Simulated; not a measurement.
# YRu2Si2, a composed functional: a self-consistent calculation at fixed positions

Program: an electronic-structure code (development build), plane waves with its own PAW datasets. The cell is strained, with displaced atoms. It was generated, and needn't be a real material.

## Input

Lengths are in Å, energies in eV and positions fractional. Keys for the starting density, mixing and convergence are left out.

```yaml
crystal:
  lattice:
    - [0.079223, 4.144814, 0.074928]
    - [4.231206, 0.079223, 0.014724]
    - [2.138319, 2.026041, -4.693041]
  atoms:
    - { symbol: "Y", position: [0.989103, 0.999893, 0.987039] }
    - { symbol: Ru, position: [0.739091, 0.245152, 0.500752] }
    - { symbol: Ru, position: [0.233794, 0.733675, 0.512366] }
    - { symbol: Si, position: [0.344101, 0.368121, 0.249492] }
    - { symbol: Si, position: [0.632948, 0.625387, 0.742561] }
kpoints:
  mp_grid: { grid: [5, 5, 4], shift: [0.5, 0.0, 0.0] }
magnetization:
  spin_polarized: false
scf:
  occupations: { method: fermi_dirac }
  lower_state_search: "off"
hamiltonian:
  pseudopotentials: { kind: paw }
  xc:
    exchange: { pbe: { weight: 1.0, kappa: 0.602, mu: 0.2172 } }
    correlation: lyp
basis:
  ecutwfc: 420
```

## Result

- Free energy: -16854.2447 eV per cell, -3370.8489 eV per atom (its zero depends on the PAW datasets)
- Energy extrapolated to zero smearing: -16854.1955 eV per cell
- Valence electrons: 51
- k-points at the start of the run: 51
- Spin: not polarised

Electrons near each atom are the smooth valence density's integral over a sphere (radii in Å: Y 1.40, Ru 1.40, Si 1.40). The spheres may overlap, only waves up to 11 Å⁻¹ are summed, and the values aren't ionic charges.

| Atom | Electrons |
|---|---|
| Y 1 | 8.88 |
| Ru 2 | 15.47 |
| Ru 3 | 15.47 |
| Si 4 | 3.91 |
| Si 5 | 4.07 |

Long-wave Fourier components of the smooth valence density, as its integral over the cell times exp(-iG·r), in electrons:

| h k l | d, Å | Re | Im |
|---|---|---|---|
| 0 0 1 | 4.736 | -18.3 | 1.72 |
| 0 1 0 | 3.870 | 3.25 | -0.10 |
| 0 1 1 | 3.853 | 4.00 | 0.43 |
| 1 0 0 | 3.845 | 4.78 | 0.33 |
| 1 0 1 | 3.745 | 4.14 | 0.73 |
| 1 1 1 | 3.016 | -11.9 | -1.09 |
| 1 -1 0 | 2.904 | -11.8 | 0.10 |
| 1 1 0 | 2.580 | 20.5 | 2.79 |
| 1 0 -1 | 2.555 | 4.44 | -0.11 |
| 0 1 -1 | 2.537 | 6.31 | -0.21 |
| 0 1 2 | 2.522 | 5.61 | 0.73 |
| 1 1 2 | 2.509 | 20.1 | 2.07 |
| 1 -1 -1 | 2.499 | 19.9 | 0.89 |
| 1 0 2 | 2.468 | 3.76 | 1.01 |

This state isn't known to be the ground state.
